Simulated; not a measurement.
# Zn2Cr4Lu8, a composed functional: a self-consistent calculation at fixed positions

Program: an electronic-structure code (development build), plane waves with its own PAW datasets. The cell is a known structure type with other elements put in, at an estimated volume. It was generated, and needn't be a real material.

## Input

Lengths are in Å, energies in eV and positions fractional. Keys for the starting density, mixing and convergence are left out.

```yaml
crystal:
  lattice:
    - [0.0, 5.226925, 5.226925]
    - [5.226925, 0.0, 5.226925]
    - [5.226925, 5.226925, 0.0]
  atoms:
    - { symbol: Zn, position: [0.0, 0.0, 0.0] }
    - { symbol: Zn, position: [0.25, 0.25, 0.25] }
    - { symbol: Cr, position: [0.625, 0.625, 0.625] }
    - { symbol: Cr, position: [0.125, 0.625, 0.625] }
    - { symbol: Cr, position: [0.625, 0.625, 0.125] }
    - { symbol: Cr, position: [0.625, 0.125, 0.625] }
    - { symbol: Lu, position: [0.3849, 0.3849, 0.3849] }
    - { symbol: Lu, position: [0.4047, 0.8651, 0.8651] }
    - { symbol: Lu, position: [0.3849, 0.3849, 0.8453] }
    - { symbol: Lu, position: [0.8651, 0.4047, 0.8651] }
    - { symbol: Lu, position: [0.8453, 0.3849, 0.3849] }
    - { symbol: Lu, position: [0.8651, 0.8651, 0.8651] }
    - { symbol: Lu, position: [0.3849, 0.8453, 0.3849] }
    - { symbol: Lu, position: [0.8651, 0.8651, 0.4047] }
kpoints:
  mp_grid: { grid: [3, 3, 3], shift: [0.0, 0.0, 0.0] }
magnetization:
  spin_polarized: false
scf:
  occupations: { method: fermi_dirac, width: 0.061 }
  lower_state_search: "off"
hamiltonian:
  pseudopotentials: { kind: paw }
  xc: { exchange: r2scan, correlation: pbe }
basis:
  ecutwfc: 500
```

## Result

- Free energy: -138089.8541 eV per cell, -9863.5610 eV per atom (its zero depends on the PAW datasets)
- Energy extrapolated to zero smearing: -138089.7162 eV per cell
- Valence electrons: 280
- k-points at the start of the run: 4
- Spin: not polarised

Electrons near each atom are the smooth valence density's integral over a sphere (radii in Å: Zn 1.40, Cr 1.40, Lu 1.40). The spheres may overlap, only waves up to 11 Å⁻¹ are summed, and the values aren't ionic charges.

| Atom | Electrons |
|---|---|
| Zn 1 | 11.71 |
| Zn 2 | 11.71 |
| Cr 3 | 13.93 |
| Cr 4 | 13.93 |
| Cr 5 | 13.93 |
| Cr 6 | 13.93 |
| Lu 7 | 23.30 |
| Lu 8 | 23.30 |
| Lu 9 | 23.30 |
| Lu 10 | 23.30 |
| Lu 11 | 23.30 |
| Lu 12 | 23.30 |
| Lu 13 | 23.30 |
| Lu 14 | 23.30 |

Long-wave Fourier components of the smooth valence density, as its integral over the cell times exp(-iG·r), in electrons:

| h k l | d, Å | Re | Im |
|---|---|---|---|
| 0 0 1 | 6.035 | -18.8 | 18.8 |
| 0 1 0 | 6.035 | -18.8 | 18.8 |
| 1 0 0 | 6.035 | -18.8 | 18.8 |
| 1 1 1 | 6.035 | -18.8 | -18.8 |
| 0 1 -1 | 3.696 | 21.1 | 0.00 |
| 1 0 -1 | 3.696 | 21.1 | 0.00 |
| 1 1 2 | 3.696 | 21.1 | 0.00 |
| 1 2 1 | 3.696 | 21.1 | 0.00 |
| 1 -1 0 | 3.696 | 21.1 | 0.00 |
| 2 1 1 | 3.696 | 21.1 | 0.00 |
| 0 1 2 | 3.152 | 19.3 | 19.3 |
| 0 2 1 | 3.152 | 19.3 | 19.3 |
| 1 0 2 | 3.152 | 19.3 | 19.3 |
| 1 1 -1 | 3.152 | 19.3 | -19.3 |

This state isn't known to be the ground state.
